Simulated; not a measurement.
# GeSe, PBE: a self-consistent calculation at fixed positions

Program: an electronic-structure code (development build), plane waves with its own PAW datasets. The cell is a known structure type with other elements put in, then strained and with its atoms displaced. It was generated, and needn't be a real material.

## Input

Lengths are in Å, energies in eV and positions fractional. Keys for the starting density, mixing and convergence are left out.

```yaml
crystal:
  lattice:
    - [0.008702, 2.760685, 2.769144]
    - [2.758449, 0.068838, 2.709008]
    - [2.750848, 2.692949, 0.076439]
  atoms:
    - { symbol: Ge, position: [0.011632, 0.044671, 0.941367] }
    - { symbol: Se, position: [0.546293, 0.483602, 0.502124] }
kpoints:
  mp_grid: { grid: [6, 6, 6], shift: [0.5, 0.5, 0.5] }
magnetization:
  spin_polarized: false
scf:
  occupations: { method: gaussian, width: 0.0107 }
  lower_state_search: "off"
hamiltonian:
  pseudopotentials: { kind: paw }
  xc: pbe
basis:
  ecutwfc: 420
```

## Result

- Free energy: -9764.2672 eV per cell, -4882.1336 eV per atom (its zero depends on the PAW datasets)
- Energy extrapolated to zero smearing: -9764.2672 eV per cell
- Valence electrons: 30
- k-points at the start of the run: 108
- Spin: not polarised

Electrons near each atom are the smooth valence density's integral over a sphere (radii in Å: Ge 1.40, Se 1.40). The spheres may overlap, only waves up to 11 Å⁻¹ are summed, and the values aren't ionic charges.

| Atom | Electrons |
|---|---|
| Ge 1 | 12.81 |
| Se 2 | 15.12 |

Long-wave Fourier components of the smooth valence density, as its integral over the cell times exp(-iG·r), in electrons:

| h k l | d, Å | Re | Im |
|---|---|---|---|
| 1 1 1 | 3.194 | -1.15 | 2.40 |
| 1 0 0 | 3.180 | -0.91 | 2.50 |
| 0 1 0 | 3.086 | -1.62 | -3.82 |
| 0 0 1 | 3.074 | -1.94 | 3.64 |
| 0 1 1 | 2.750 | 19.3 | 1.72 |
| 1 1 0 | 2.698 | 18.4 | -5.01 |
| 1 0 1 | 2.690 | 18.3 | -0.47 |
| 2 1 1 | 1.955 | 13.8 | -4.02 |
| 1 2 1 | 1.932 | 14.3 | -2.60 |
| 1 1 2 | 1.923 | 13.8 | 1.03 |
| 1 -1 0 | 1.923 | 13.8 | -1.43 |
| 1 0 -1 | 1.920 | 13.6 | -5.06 |
| 0 1 -1 | 1.859 | 12.6 | -3.29 |
| 1 2 2 | 1.663 | -0.10 | 1.37 |

This state isn't known to be the ground state.
